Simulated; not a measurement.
# Pd3Cd2AlPr3, r2SCAN: a self-consistent calculation at fixed positions

Program: an electronic-structure code (development build), plane waves with its own PAW datasets. The cell is a crystal's, with a point defect. It was generated, and needn't be a real material.

## Input

Lengths are in Å, energies in eV and positions fractional. Keys for the starting density, mixing and convergence are left out.

```yaml
crystal:
  lattice:
    - [7.725144, 0.002704, 0.000551]
    - [-3.86023, 6.685671, -0.004915]
    - [0.00029, -0.002817, 4.057119]
  atoms:
    - { symbol: Pd, position: [0.332951, 0.672776, 0.992501] }
    - { symbol: Pd, position: [0.669659, 0.338254, 0.998551] }
    - { symbol: Cd, position: [0.258422, 0.008118, 0.993528] }
    - { symbol: Al, position: [0.758032, 0.750057, 0.996071] }
    - { symbol: Cd, position: [0.995706, 0.239941, 0.002701] }
    - { symbol: Pd, position: [0.99153, 0.995582, 0.502542] }
    - { symbol: Pr, position: [0.581403, 0.000867, 0.49228] }
    - { symbol: Pr, position: [0.404257, 0.411681, 0.498528] }
    - { symbol: Pr, position: [0.988893, 0.591593, 0.505011] }
kpoints:
  mp_grid: { grid: [3, 3, 5], shift: [0.5, 0.0, 0.5] }
magnetization:
  spin_polarized: false
scf:
  occupations: { method: fermi_dirac }
  lower_state_search: standard
hamiltonian:
  pseudopotentials: { kind: paw }
  xc: r2scan
basis:
  ecutwfc: 500
```

## Result

- Free energy: -58882.3279 eV per cell, -6542.4809 eV per atom (its zero depends on the PAW datasets)
- Energy extrapolated to zero smearing: -58881.8197 eV per cell
- Valence electrons: 136
- k-points at the start of the run: 23
- Spin: not polarised

Electrons near each atom are the smooth valence density's integral over a sphere (radii in Å: Pd 1.40, Cd 1.40, Al 1.40, Pr 1.40). The spheres may overlap, only waves up to 11 Å⁻¹ are summed, and the values aren't ionic charges.

| Atom | Electrons |
|---|---|
| Pd 1 | 17.31 |
| Pd 2 | 17.33 |
| Cd 3 | 18.85 |
| Al 4 | 1.91 |
| Cd 5 | 18.83 |
| Pd 6 | 17.33 |
| Pr 7 | 10.36 |
| Pr 8 | 10.35 |
| Pr 9 | 10.36 |

Long-wave Fourier components of the smooth valence density, as its integral over the cell times exp(-iG·r), in electrons:

| h k l | d, Å | Re | Im |
|---|---|---|---|
| 1 0 0 | 6.691 | 10.3 | -14.6 |
| 1 -1 0 | 6.687 | -4.77 | -0.91 |
| 0 1 0 | 6.687 | 12.2 | -15.8 |
| 0 0 1 | 4.057 | 23.6 | 1.23 |
| 2 -1 0 | 3.863 | 18.3 | 3.31 |
| 1 1 0 | 3.862 | 29.8 | -16.8 |
| 1 -2 0 | 3.860 | 15.9 | 0.79 |
| 0 1 -1 | 3.471 | -4.83 | -14.6 |
| 1 0 -1 | 3.470 | -8.20 | -14.1 |
| 1 -1 1 | 3.470 | -19.8 | -0.37 |
| 1 0 1 | 3.468 | -5.97 | -13.9 |
| 1 -1 -1 | 3.467 | -21.2 | -0.14 |
| 0 1 1 | 3.466 | -6.50 | -14.6 |
| 2 0 0 | 3.346 | 10.8 | 5.38 |

This state isn't known to be the ground state.
